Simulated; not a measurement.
# RhFe, PBEsol +U: a self-consistent calculation at fixed positions

Program: an electronic-structure code (development build), plane waves with its own PAW datasets. The cell is a known structure type with other elements put in, at an estimated volume. It was generated, and needn't be a real material.

## Input

Lengths are in Å, energies in eV and positions fractional. Keys for the starting density, mixing and convergence are left out.

```yaml
crystal:
  lattice:
    - [2.643557, 0.0, 0.0]
    - [0.0, 2.643557, 0.0]
    - [0.0, 0.0, 3.534871]
  atoms:
    - { symbol: Rh, position: [0.5, 0.5, 0.5] }
    - { symbol: Fe, position: [0.0, 0.0, 0.0] }
kpoints:
  mp_grid: { grid: [7, 7, 5], shift: [0.5, 0.5, 0.0] }
magnetization:
  spin_polarized: false
scf:
  occupations: { method: fermi_dirac, width: 0.0661 }
  lower_state_search: "off"
hamiltonian:
  pseudopotentials: { kind: paw }
  xc: pbesol
  hubbard:
    projectors: all-electron-ortho-atomic
    sites: [{ species: Rh, l: d, u_eff: 1.06 }]
basis:
  ecutwfc: 420
```

## Result

- Free energy: -10786.6064 eV per cell, -5393.3032 eV per atom (its zero depends on the PAW datasets)
- Energy extrapolated to zero smearing: -10786.5839 eV per cell
- Valence electrons: 33
- k-points at the start of the run: 30
- Spin: not polarised

Electrons near each atom are the smooth valence density's integral over a sphere (radii in Å: Rh 1.40, Fe 1.40). The spheres may overlap, only waves up to 11 Å⁻¹ are summed, and the values aren't ionic charges.

| Atom | Electrons |
|---|---|
| Rh 1 | 16.57 |
| Fe 2 | 16.02 |

Eigenvalues of the Hubbard occupation matrices (for one spin):

- Rh 1 4d: 0.77 0.81 0.81 0.85 0.87

Long-wave Fourier components of the smooth valence density, as the integral over the cell of the density times exp(-iG·r), in electrons:

| h k l | d, Å | Re | Im |
|---|---|---|---|
| 0 0 1 | 3.535 | 0.39 | 0.00 |
| 0 1 0 | 2.644 | 1.05 | 0.00 |
| 1 0 0 | 2.644 | 1.05 | 0.00 |
| 0 1 1 | 2.117 | 16.0 | 0.00 |
| 0 1 -1 | 2.117 | 16.0 | 0.00 |
| 1 0 1 | 2.117 | 16.0 | 0.00 |
| 1 0 -1 | 2.117 | 16.0 | 0.00 |
| 1 1 0 | 1.869 | 13.7 | 0.00 |
| 1 -1 0 | 1.869 | 13.7 | 0.00 |
| 0 0 2 | 1.767 | 12.7 | 0.00 |
| 1 1 1 | 1.653 | 2.04 | 0.00 |
| 1 1 -1 | 1.653 | 2.04 | 0.00 |
| 1 -1 1 | 1.653 | 2.04 | 0.00 |
| 1 -1 -1 | 1.653 | 2.04 | 0.00 |

This state isn't known to be the ground state. Spin polarisation was switched off, and a magnetic state may lie much lower.
